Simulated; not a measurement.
# CoBrO2, HSE06: a self-consistent calculation at fixed positions

Program: an electronic-structure code (development build), plane waves with its own PAW datasets. The cell is a known structure type with other elements put in, at an estimated volume. It was generated, and needn't be a real material.

## Input

Lengths are in Å, energies in eV and positions fractional. Keys for the starting density, mixing and convergence are left out.

```yaml
crystal:
  lattice:
    - [3.15564594, 0.0, 0.0]
    - [-1.57782247, 2.73287095, 0.0]
    - [0.0, -1.82191066, 6.57470546]
  atoms:
    - { symbol: Co, position: [0.5, 0.0, 0.5], spin: 3.0 }
    - { symbol: Br, position: [0.0, 0.0, 0.0] }
    - { symbol: O, position: [0.1155, 0.231, 0.3465] }
    - { symbol: O, position: [0.8845, 0.769, 0.6535] }
kpoints:
  mp_grid: { grid: [7, 7, 3], shift: [0, 0, 0] }
magnetization:
  spin_polarized: true
scf:
  occupations: { method: fermi_dirac }
hamiltonian:
  pseudopotentials: { kind: paw }
  xc: hse06
basis:
  ecutwfc: 420
```

## Result

- Free energy: -9039.6788 eV per cell, -2259.9197 eV per atom (its zero depends on the PAW datasets)
- Energy extrapolated to zero smearing: -9039.6633 eV per cell
- Valence electrons: 36
- k-points at the start of the run: 44
- Spin: collinear
- Total spin moment of the cell: about 3.7 μB

Electrons near each atom are the smooth valence density's integral over a sphere (radii in Å: Co 1.39, Br 1.40, O 0.95). The spheres may overlap, only waves up to 11 Å⁻¹ are summed, and the values aren't ionic charges. The spin moments are the program's own, from other spheres that don't overlap.

| Atom | Electrons | Spin moment, μB |
|---|---|---|
| Co 1 | 16.36 | 3.04 |
| Br 2 | 5.84 | -0.08 |
| O 3 | 5.60 | 0.32 |
| O 4 | 5.60 | 0.32 |

Long-wave Fourier components of the smooth valence density, as its integral over the cell times exp(-iG·r), in electrons:

| h k l | d, Å | Re | Im |
|---|---|---|---|
| 0 0 1 | 6.575 | -16.3 | 0.00 |
| 0 0 2 | 3.287 | 12.9 | 0.00 |
| 1 0 0 | 2.707 | -3.41 | 0.00 |
| 0 1 -1 | 2.707 | -3.41 | 0.00 |
| 1 -1 0 | 2.707 | -3.41 | 0.00 |
| 1 0 -1 | 2.634 | 14.4 | 0.00 |
| 1 -1 1 | 2.634 | 14.4 | 0.00 |
| 0 1 0 | 2.634 | 14.4 | 0.00 |
| 1 0 1 | 2.390 | 5.18 | 0.00 |
| 0 1 -2 | 2.390 | 5.17 | 0.00 |
| 1 -1 -1 | 2.390 | 5.17 | 0.00 |
| 1 0 -2 | 2.247 | -15.2 | 0.00 |
| 1 -1 2 | 2.247 | -15.2 | 0.00 |
| 0 1 1 | 2.247 | -15.2 | 0.00 |

This state isn't known to be the ground state. A hybrid can settle in a wrong state on a partly filled d or f shell, so these values are doubtful.
